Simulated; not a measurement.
# Al4As4, a composed functional: a self-consistent calculation at fixed positions

Program: an electronic-structure code (development build), plane waves with its own PAW datasets. The cell is strained, with displaced atoms. It was generated, and needn't be a real material.

## Input

Lengths are in Å, energies in eV and positions fractional. Keys for the starting density, mixing and convergence are left out.

```yaml
crystal:
  lattice:
    - [-2.869112, -0.052194, 2.870326]
    - [2.784272, -5.490253, 2.889874]
    - [3.011588, 5.613181, 2.908413]
  atoms:
    - { symbol: Al, position: [0.020694, 0.005715, 0.016724] }
    - { symbol: Al, position: [0.073429, 0.499809, 0.548925] }
    - { symbol: Al, position: [0.527238, 0.020622, 0.505895] }
    - { symbol: Al, position: [0.525557, 0.521321, 0.040651] }
    - { symbol: As, position: [0.92366, 0.121953, 0.389963] }
    - { symbol: As, position: [0.964402, 0.631103, 0.904987] }
    - { symbol: As, position: [0.518418, 0.126327, 0.851842] }
    - { symbol: As, position: [0.510674, 0.570059, 0.346075] }
kpoints:
  mp_grid: { grid: [5, 3, 3], shift: [0.5, 0.0, 0.5] }
magnetization:
  spin_polarized: false
scf:
  occupations: { method: cold, width: 0.1423 }
  lower_state_search: "off"
hamiltonian:
  pseudopotentials: { kind: paw }
  xc: { exchange: { rpw86: 0.12, pbe: 0.88 }, correlation: lyp }
basis:
  ecutwfc: 420
```

## Result

- Free energy: -21598.9540 eV per cell, -2699.8692 eV per atom (its zero depends on the PAW datasets)
- Energy extrapolated to zero smearing: -21598.9540 eV per cell
- Valence electrons: 72
- k-points at the start of the run: 23
- Spin: not polarised

Electrons near each atom are the smooth valence density's integral over a sphere (radii in Å: Al 1.40, As 1.40). The spheres may overlap, only waves up to 11 Å⁻¹ are summed, and the values aren't ionic charges.

| Atom | Electrons |
|---|---|
| Al 1 | 2.07 |
| Al 2 | 2.04 |
| Al 3 | 2.51 |
| Al 4 | 2.59 |
| As 5 | 14.45 |
| As 6 | 14.39 |
| As 7 | 14.27 |
| As 8 | 14.39 |

Long-wave Fourier components of the smooth valence density, as its integral over the cell times exp(-iG·r), in electrons:

| h k l | d, Å | Re | Im |
|---|---|---|---|
| 0 0 1 | 6.691 | 1.20 | -1.39 |
| 0 1 0 | 6.498 | -2.20 | -3.43 |
| 0 1 -1 | 5.548 | -3.46 | 0.59 |
| 0 1 1 | 4.098 | -1.38 | 11.4 |
| 1 0 0 | 4.057 | -1.63 | 10.1 |
| 1 0 -1 | 3.493 | -0.40 | -1.79 |
| 1 1 0 | 3.467 | 4.51 | 6.72 |
| 1 0 1 | 3.447 | 2.70 | -1.01 |
| 1 -1 0 | 3.417 | -0.22 | -1.69 |
| 0 1 -2 | 3.411 | -2.82 | 2.56 |
| 0 0 2 | 3.346 | 1.75 | 40.6 |
| 0 2 -1 | 3.333 | -5.93 | 4.22 |
| 1 1 -1 | 3.317 | -5.39 | 40.0 |
| 0 2 0 | 3.249 | 8.81 | -40.6 |

This state isn't known to be the ground state.
